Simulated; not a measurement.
# Ga4CaBaO8, a composed functional: a self-consistent calculation at fixed positions

Program: an electronic-structure code (development build), plane waves with its own PAW datasets. The cell is a slab in vacuum. It was generated, and needn't be a real material.

## Input

Lengths are in Å, energies in eV and positions fractional. Keys for the starting density, mixing and convergence are left out.

```yaml
crystal:
  lattice:
    - [6.435442, 0.0, 0.0]
    - [1.762571, -4.804534, 0.0]
    - [0.0, 0.0, 13.476453]
  atoms:
    - { symbol: Ga, position: [0.123859, 0.542753, 0.089607] }
    - { symbol: Ga, position: [0.843995, 0.149315, 0.129223] }
    - { symbol: Ga, position: [0.479093, 0.335439, 0.279693] }
    - { symbol: Ga, position: [0.359197, 0.884488, 0.397095] }
    - { symbol: Ca, position: [0.482868, 0.804588, 0.114159] }
    - { symbol: Ba, position: [0.930559, 0.656972, 0.338378] }
    - { symbol: O, position: [0.108416, 0.154255, 0.083698] }
    - { symbol: O, position: [0.832144, 0.845085, 0.125792] }
    - { symbol: O, position: [0.463975, 0.997356, 0.279885] }
    - { symbol: O, position: [0.365622, 0.533659, 0.390771] }
    - { symbol: O, position: [0.681369, 0.361126, 0.030932] }
    - { symbol: O, position: [0.2871, 0.563704, 0.189835] }
    - { symbol: O, position: [0.093259, 0.142099, 0.425347] }
    - { symbol: O, position: [0.749423, 0.334342, 0.250848] }
kpoints:
  mp_grid: { grid: [3, 4, 1], shift: [0.0, 0.0, 0.0] }
magnetization:
  spin_polarized: false
scf:
  occupations: { method: fermi_dirac }
  lower_state_search: "off"
hamiltonian:
  pseudopotentials: { kind: paw }
  xc: { exchange: r2scan, correlation: pbesol }
basis:
  ecutwfc: 500
```

## Result

- Free energy: -27545.4482 eV per cell, -1967.5320 eV per atom (its zero depends on the PAW datasets)
- Energy extrapolated to zero smearing: -27545.4305 eV per cell
- Valence electrons: 120
- k-points at the start of the run: 7
- Spin: not polarised

Electrons near each atom are the smooth valence density's integral over a sphere (radii in Å: Ga 1.40, Ca 1.40, Ba 1.40, O 0.95). The spheres may overlap, only waves up to 11 Å⁻¹ are summed, and the values aren't ionic charges.

| Atom | Electrons |
|---|---|
| Ga 1 | 12.47 |
| Ga 2 | 14.41 |
| Ga 3 | 13.84 |
| Ga 4 | 13.02 |
| Ca 5 | 8.46 |
| Ba 6 | 7.31 |
| O 7 | 5.70 |
| O 8 | 5.92 |
| O 9 | 5.81 |
| O 10 | 5.79 |
| O 11 | 5.62 |
| O 12 | 5.87 |
| O 13 | 5.61 |
| O 14 | 5.81 |

Long-wave Fourier components of the smooth valence density, as the integral over the cell of the density times exp(-iG·r), in electrons:

| h k l | d, Å | Re | Im |
|---|---|---|---|
| 0 0 1 | 13.476 | 15.6 | -82.2 |
| 0 0 2 | 6.738 | -8.19 | -12.7 |
| 1 0 0 | 6.042 | -6.63 | -8.59 |
| 1 0 1 | 5.513 | 7.65 | 24.4 |
| 1 0 -1 | 5.513 | 16.3 | 5.45 |
| 0 1 0 | 4.804 | -4.00 | -6.19 |
| 1 1 0 | 4.613 | 13.6 | 0.63 |
| 0 1 1 | 4.526 | -11.0 | -2.48 |
| 0 1 -1 | 4.526 | -2.09 | -9.32 |
| 1 0 2 | 4.498 | 29.7 | -23.4 |
| 1 0 -2 | 4.498 | 1.06 | 11.4 |
| 0 0 3 | 4.492 | 2.28 | -34.8 |
| 1 1 1 | 4.365 | 10.6 | 0.64 |
| 1 1 -1 | 4.365 | -1.87 | 17.7 |

This state isn't known to be the ground state.
